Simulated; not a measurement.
# Li2W2, r2SCAN: a self-consistent calculation at fixed positions

Program: an electronic-structure code (development build), plane waves with its own PAW datasets. The cell is a slab in vacuum. It was generated, and needn't be a real material.

## Input

Lengths are in Å, energies in eV and positions fractional. Keys for the starting density, mixing and convergence are left out.

```yaml
crystal:
  lattice:
    - [3.306303, 0.0, 0.0]
    - [1.639069, 5.390791, 0.0]
    - [0.0, 0.0, 19.17704114]
  atoms:
    - { symbol: Li, position: [0.203932, 0.338763, 0.48432403] }
    - { symbol: Li, position: [0.485237, 0.806041, 0.55676165] }
    - { symbol: W, position: [0.549317, 0.617755, 0.44323835] }
    - { symbol: W, position: [0.82532, 0.065961, 0.51864972] }
kpoints:
  mp_grid: { grid: [6, 4, 1], shift: [0.5, 0.0, 0.0] }
magnetization:
  spin_polarized: false
scf:
  occupations: { method: fermi_dirac }
  lower_state_search: "off"
hamiltonian:
  pseudopotentials: { kind: paw }
  xc: r2scan
efield:
  axis: 3
  dipole_correction: true
  amplitude: 0.143
basis:
  ecutwfc: 500
```

## Result

- Free energy: -21191.9077 eV per cell, -5297.9769 eV per atom (its zero depends on the PAW datasets)
- Energy extrapolated to zero smearing: -21191.7987 eV per cell
- Valence electrons: 34
- k-points at the start of the run: 12
- Spin: not polarised

Electrons near each atom are the smooth valence density's integral over a sphere (radii in Å: Li 1.40, W 1.40). The spheres may overlap, only waves up to 11 Å⁻¹ are summed, and the values aren't ionic charges.

| Atom | Electrons |
|---|---|
| Li 1 | 3.77 |
| Li 2 | 3.47 |
| W 3 | 12.02 |
| W 4 | 12.17 |

Long-wave Fourier components of the smooth valence density, as its integral over the cell times exp(-iG·r), in electrons:

| h k l | d, Å | Re | Im |
|---|---|---|---|
| 0 0 1 | 19.177 | -32.3 | -2.48 |
| 0 0 2 | 9.588 | 27.5 | 4.25 |
| 0 0 3 | 6.392 | -20.9 | -4.88 |
| 0 1 0 | 5.391 | 1.61 | 3.16 |
| 0 1 1 | 5.190 | 0.15 | 1.80 |
| 0 1 -1 | 5.190 | -4.05 | -6.96 |
| 0 0 4 | 4.794 | 13.9 | 4.34 |
| 0 1 2 | 4.699 | -0.90 | -6.99 |
| 0 1 -2 | 4.699 | 6.59 | 8.97 |
| 0 1 3 | 4.121 | 0.61 | 11.5 |
| 0 1 -3 | 4.121 | -8.67 | -9.09 |
| 0 0 5 | 3.835 | -7.61 | -2.91 |
| 0 1 4 | 3.583 | 0.42 | -14.5 |
| 0 1 -4 | 3.583 | 9.86 | 7.64 |

This state isn't known to be the ground state.
